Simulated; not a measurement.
# Ni4Yb2, r2SCAN: a self-consistent calculation at fixed positions

Program: an electronic-structure code (development build), plane waves with its own PAW datasets. The cell is a known structure type with other elements put in, at an estimated volume. It was generated, and needn't be a real material.

## Input

Lengths are in Å, energies in eV and positions fractional. Keys for the starting density, mixing and convergence are left out.

```yaml
crystal:
  lattice:
    - [0.0, 3.559534, 3.559534]
    - [3.559534, 0.0, 3.559534]
    - [3.559534, 3.559534, 0.0]
  atoms:
    - { symbol: Ni, position: [0.625, 0.625, 0.625] }
    - { symbol: Ni, position: [0.125, 0.625, 0.625] }
    - { symbol: Ni, position: [0.625, 0.625, 0.125] }
    - { symbol: Ni, position: [0.625, 0.125, 0.625] }
    - { symbol: Yb, position: [0.0, 0.0, 0.0] }
    - { symbol: Yb, position: [0.25, 0.25, 0.25] }
kpoints:
  mp_grid: { grid: [5, 5, 5], shift: [0.0, 0.0, 0.0] }
magnetization:
  spin_polarized: false
scf:
  occupations: { method: fermi_dirac }
  lower_state_search: standard
hamiltonian:
  pseudopotentials: { kind: paw }
  xc: r2scan
basis:
  ecutwfc: 500
```

## Result

- Free energy: -50994.8730 eV per cell, -8499.1455 eV per atom (its zero depends on the PAW datasets)
- Energy extrapolated to zero smearing: -50994.6718 eV per cell
- Valence electrons: 120
- k-points at the start of the run: 10
- Spin: not polarised

Electrons near each atom are the smooth valence density's integral over a sphere (radii in Å: Ni 1.38, Yb 1.40). The spheres may overlap, only waves up to 11 Å⁻¹ are summed, and the values aren't ionic charges.

| Atom | Electrons |
|---|---|
| Ni 1 | 17.82 |
| Ni 2 | 17.82 |
| Ni 3 | 17.82 |
| Ni 4 | 17.82 |
| Yb 5 | 22.18 |
| Yb 6 | 22.18 |

Long-wave Fourier components of the smooth valence density, as its integral over the cell times exp(-iG·r), in electrons:

| h k l | d, Å | Re | Im |
|---|---|---|---|
| 0 0 1 | 4.110 | -2.64 | 2.64 |
| 0 1 0 | 4.110 | -2.64 | 2.64 |
| 1 0 0 | 4.110 | -2.64 | 2.64 |
| 1 1 1 | 4.110 | -2.64 | -2.64 |
| 0 1 -1 | 2.517 | 29.1 | 0.00 |
| 1 0 -1 | 2.517 | 29.1 | 0.00 |
| 1 1 2 | 2.517 | 29.1 | 0.00 |
| 1 2 1 | 2.517 | 29.1 | 0.00 |
| 1 -1 0 | 2.517 | 29.1 | 0.00 |
| 2 1 1 | 2.517 | 29.1 | 0.00 |
| 0 1 2 | 2.147 | 28.5 | 28.5 |
| 0 2 1 | 2.147 | 28.5 | 28.5 |
| 1 0 2 | 2.147 | 28.5 | 28.5 |
| 1 1 -1 | 2.147 | 28.5 | -28.5 |

This state isn't known to be the ground state.
